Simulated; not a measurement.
# Ge7Li8Al8, a composed functional: a self-consistent calculation at fixed positions

Program: an electronic-structure code (development build), plane waves with its own PAW datasets. The cell is a crystal's, with a point defect. It was generated, and needn't be a real material.

## Input

Lengths are in Å, energies in eV and positions fractional. Keys for the starting density, mixing and convergence are left out.

```yaml
crystal:
  lattice:
    - [-5.957808, -6.053525, -0.05327]
    - [5.964448, 0.046629, 5.911406]
    - [-5.9399, 0.035362, 5.886857]
  atoms:
    - { symbol: Ge, position: [0.512723, 0.761196, 0.223938] }
    - { symbol: Ge, position: [0.073882, 0.289904, 0.74252] }
    - { symbol: Ge, position: [0.548009, 0.272126, 0.740001] }
    - { symbol: Ge, position: [0.99422, 0.784274, 0.747464] }
    - { symbol: Ge, position: [0.534027, 0.775556, 0.75541] }
    - { symbol: Ge, position: [0.967666, 0.213359, 0.26775] }
    - { symbol: Ge, position: [0.995526, 0.779052, 0.262536] }
    - { symbol: Li, position: [0.241892, 0.367231, 0.320186] }
    - { symbol: Li, position: [0.247076, 0.889165, 0.380697] }
    - { symbol: Li, position: [0.777777, 0.405396, 0.847178] }
    - { symbol: Li, position: [0.252178, 0.364359, 0.857897] }
    - { symbol: Li, position: [0.775955, 0.924791, 0.874686] }
    - { symbol: Li, position: [0.221595, 0.877893, 0.856769] }
    - { symbol: Li, position: [0.785481, 0.421722, 0.338206] }
    - { symbol: Li, position: [0.769456, 0.895035, 0.377328] }
    - { symbol: Al, position: [0.742413, 0.131453, 0.130507] }
    - { symbol: Al, position: [0.736127, 0.596536, 0.141152] }
    - { symbol: Al, position: [0.277913, 0.149003, 0.598223] }
    - { symbol: Al, position: [0.731008, 0.111991, 0.603952] }
    - { symbol: Al, position: [0.245861, 0.642431, 0.603326] }
    - { symbol: Al, position: [0.781624, 0.605176, 0.621758] }
    - { symbol: Al, position: [0.219911, 0.101353, 0.15503] }
    - { symbol: Al, position: [0.278253, 0.6615, 0.123327] }
kpoints:
  mp_grid: { grid: [3, 3, 3], shift: [0.5, 0.0, 0.0] }
magnetization:
  spin_polarized: false
scf:
  occupations: { method: fermi_dirac }
  lower_state_search: "off"
hamiltonian:
  pseudopotentials: { kind: paw }
  xc:
    exchange: { pbe: { weight: 1.0, kappa: 0.701, mu: 0.241 } }
    correlation: { pbe: { weight: 1.0, beta: 0.0352 } }
basis:
  ecutwfc: 420
```

## Result

- Free energy: -36181.7195 eV per cell, -1573.1182 eV per atom (its zero depends on the PAW datasets)
- Energy extrapolated to zero smearing: -36181.6462 eV per cell
- Valence electrons: 146
- k-points at the start of the run: 14
- Spin: not polarised

Electrons near each atom are the smooth valence density's integral over a sphere (radii in Å: Ge 1.40, Li 1.40, Al 1.40). The spheres may overlap, only waves up to 11 Å⁻¹ are summed, and the values aren't ionic charges.

| Atom | Electrons |
|---|---|
| Ge 1 | 13.23 |
| Ge 2 | 13.20 |
| Ge 3 | 13.24 |
| Ge 4 | 13.22 |
| Ge 5 | 13.11 |
| Ge 6 | 13.30 |
| Ge 7 | 13.33 |
| Li 8 | 2.88 |
| Li 9 | 2.92 |
| Li 10 | 2.90 |
| Li 11 | 3.14 |
| Li 12 | 3.03 |
| Li 13 | 2.82 |
| Li 14 | 2.84 |
| Li 15 | 3.19 |
| Al 16 | 2.00 |
| Al 17 | 1.90 |
| Al 18 | 2.02 |
| Al 19 | 2.26 |
| Al 20 | 1.98 |
| Al 21 | 2.27 |
| Al 22 | 2.19 |
| Al 23 | 2.10 |

Long-wave Fourier components of the smooth valence density, as the integral over the cell of the density times exp(-iG·r), in electrons:

| h k l | d, Å | Re | Im |
|---|---|---|---|
| 1 -1 0 | 6.934 | 7.20 | 12.0 |
| 0 0 1 | 6.906 | -2.41 | 11.9 |
| 0 1 0 | 6.862 | 6.56 | 12.8 |
| 1 0 1 | 6.851 | -2.38 | -12.8 |
| 1 0 0 | 6.048 | 13.8 | 5.11 |
| 1 -1 1 | 5.952 | 13.0 | 4.00 |
| 0 1 1 | 5.899 | 11.7 | -2.48 |
| 1 -1 -1 | 4.252 | -11.3 | 2.42 |
| 2 -1 1 | 4.246 | -8.59 | 7.35 |
| 0 1 -1 | 4.238 | -11.7 | 8.48 |
| 1 -2 0 | 4.198 | -9.25 | -1.78 |
| 1 1 1 | 4.194 | -13.6 | -11.6 |
| 1 0 2 | 4.181 | -12.1 | 5.16 |
| 2 -1 0 | 3.650 | 11.1 | -15.0 |

This state isn't known to be the ground state.
